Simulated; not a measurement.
# La2Au2Ge2, PBE: a self-consistent calculation at fixed positions

Program: an electronic-structure code (development build), plane waves with its own PAW datasets. The cell is strained, with displaced atoms. It was generated, and needn't be a real material.

## Input

Lengths are in Å, energies in eV and positions fractional. Keys for the starting density, mixing and convergence are left out.

```yaml
crystal:
  lattice:
    - [4.540433, -0.009622, 0.000803]
    - [-2.278549, 3.883812, 0.026137]
    - [0.001469, 0.056045, 8.252277]
  atoms:
    - { symbol: La, position: [0.989767, 0.003585, 0.00878] }
    - { symbol: La, position: [0.007256, 0.011564, 0.510907] }
    - { symbol: Au, position: [0.344371, 0.676042, 0.248375] }
    - { symbol: Au, position: [0.65725, 0.328579, 0.752559] }
    - { symbol: Ge, position: [0.329767, 0.673358, 0.774041] }
    - { symbol: Ge, position: [0.679863, 0.353792, 0.282034] }
kpoints:
  mp_grid: { grid: [5, 5, 2], shift: [0.5, 0.5, 0.0] }
magnetization:
  spin_polarized: false
scf:
  occupations: { method: cold, width: 0.0344 }
  lower_state_search: "off"
hamiltonian:
  pseudopotentials: { kind: paw }
  xc: pbe
basis:
  ecutwfc: 420
```

## Result

- Free energy: -47394.0953 eV per cell, -7899.0159 eV per atom (its zero depends on the PAW datasets)
- Energy extrapolated to zero smearing: -47394.0950 eV per cell
- Valence electrons: 88
- k-points at the start of the run: 26
- Spin: not polarised

Electrons near each atom are the smooth valence density's integral over a sphere (radii in Å: La 1.40, Au 1.40, Ge 1.40). The spheres may overlap, only waves up to 11 Å⁻¹ are summed, and the values aren't ionic charges.

| Atom | Electrons |
|---|---|
| La 1 | 8.15 |
| La 2 | 8.16 |
| Au 3 | 17.97 |
| Au 4 | 17.98 |
| Ge 5 | 13.06 |
| Ge 6 | 13.04 |

Long-wave Fourier components of the smooth valence density, as the integral over the cell of the density times exp(-iG·r), in electrons:

| h k l | d, Å | Re | Im |
|---|---|---|---|
| 0 0 1 | 8.252 | -0.18 | 0.24 |
| 0 0 2 | 4.126 | -38.1 | 6.47 |
| 1 -1 0 | 3.926 | -13.4 | -0.08 |
| 1 0 0 | 3.911 | -14.3 | 0.49 |
| 0 1 0 | 3.879 | -13.4 | 0.66 |
| 1 -1 -1 | 3.554 | -5.52 | 4.26 |
| 1 0 1 | 3.544 | -3.59 | -3.18 |
| 1 -1 1 | 3.536 | 5.30 | 2.75 |
| 0 1 1 | 3.529 | 6.48 | 4.50 |
| 1 0 -1 | 3.525 | 3.44 | -2.32 |
| 0 1 -1 | 3.492 | -5.61 | 2.16 |
| 1 -1 -2 | 2.853 | 25.4 | 4.92 |
| 1 0 2 | 2.849 | 26.1 | -3.83 |
| 0 1 2 | 2.845 | 27.7 | -6.06 |

This state isn't known to be the ground state.
